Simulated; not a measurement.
# Sm2Cu10, PBE: a self-consistent calculation at fixed positions

Program: an electronic-structure code (development build), plane waves with its own PAW datasets. The cell matches entry 1524505 of the Crystallography Open Database, at 1.046 times its volume per atom.

## Input

Lengths are in Å, energies in eV and positions fractional. Keys for the starting density, mixing and convergence are left out.

```yaml
crystal:
  lattice:
    - [2.57530308, 4.46055284, 0.0]
    - [7.72590924, -4.46055284, 0.0]
    - [0.0, 0.0, 4.16088582]
  atoms:
    - { symbol: Sm, position: [0.0, 0.0, 0.0], spin: 5.0 }
    - { symbol: Sm, position: [0.5, 0.5, 0.0], spin: 5.0 }
    - { symbol: Cu, position: [0.0, 0.3333, 0.0], spin: 1.0 }
    - { symbol: Cu, position: [0.5, 0.8333, 0.0], spin: 1.0 }
    - { symbol: Cu, position: [0.49995, 0.16665, 0.0], spin: 1.0 }
    - { symbol: Cu, position: [0.99995, 0.66665, 0.0], spin: 1.0 }
    - { symbol: Cu, position: [0.25, 0.25, 0.5], spin: 1.0 }
    - { symbol: Cu, position: [0.75, 0.75, 0.5], spin: 1.0 }
    - { symbol: Cu, position: [0.0, 0.5, 0.5], spin: 1.0 }
    - { symbol: Cu, position: [0.5, 0.0, 0.5], spin: 1.0 }
    - { symbol: Cu, position: [0.25, 0.75, 0.5], spin: 1.0 }
    - { symbol: Cu, position: [0.75, 0.25, 0.5], spin: 1.0 }
kpoints:
  mp_grid: { grid: [4, 2, 4], shift: [0.0, 0.0, 0.5] }
magnetization:
  spin_polarized: true
scf:
  occupations: { method: fermi_dirac }
hamiltonian:
  pseudopotentials: { kind: paw }
  xc: pbe
basis:
  ecutwfc: 420
```

## Result

- Free energy: -82742.4537 eV per cell, -6895.2045 eV per atom (its zero depends on the PAW datasets)
- Energy extrapolated to zero smearing: -82742.1236 eV per cell
- Valence electrons: 222
- k-points at the start of the run: 12
- Spin: collinear

Electrons near each atom are the smooth valence density's integral over a sphere (radii in Å: Sm 1.40, Cu 1.40). The spheres may overlap, only waves up to 11 Å⁻¹ are summed, and the values aren't ionic charges. The spin moments are the program's own, from other spheres that don't overlap.

| Atom | Electrons | Spin moment, μB |
|---|---|---|
| Sm 1 | 13.74 | 5.55 |
| Sm 2 | 13.74 | 5.55 |
| Cu 3 | 18.62 | 0.01 |
| Cu 4 | 18.62 | 0.01 |
| Cu 5 | 18.62 | 0.01 |
| Cu 6 | 18.62 | 0.01 |
| Cu 7 | 18.66 | 0.02 |
| Cu 8 | 18.66 | 0.02 |
| Cu 9 | 18.66 | 0.02 |
| Cu 10 | 18.66 | 0.02 |
| Cu 11 | 18.65 | 0.02 |
| Cu 12 | 18.65 | 0.02 |

Long-wave Fourier components of the smooth valence density, as its integral over the cell times exp(-iG·r), in electrons:

| h k l | d, Å | Re | Im |
|---|---|---|---|
| 0 2 0 | 4.461 | -43.4 | -0.01 |
| 1 1 0 | 4.461 | -43.4 | -0.01 |
| 1 -1 0 | 4.461 | -43.4 | 0.00 |
| 0 0 1 | 4.161 | -10.2 | 0.00 |
| 0 2 1 | 3.043 | 17.7 | -0.01 |
| 0 2 -1 | 3.043 | 17.7 | -0.01 |
| 1 1 1 | 3.043 | 17.7 | -0.01 |
| 1 1 -1 | 3.043 | 17.7 | -0.01 |
| 1 -1 1 | 3.043 | 17.7 | 0.00 |
| 1 -1 -1 | 3.043 | 17.7 | 0.00 |
| 1 3 0 | 2.575 | 41.7 | 0.03 |
| 1 -3 0 | 2.575 | 41.7 | -0.02 |
| 2 0 0 | 2.575 | 41.7 | 0.02 |
| 0 4 0 | 2.230 | 61.5 | -0.02 |

This state isn't known to be the ground state. An open f shell has many self-consistent states, and a run often ends in a higher one.
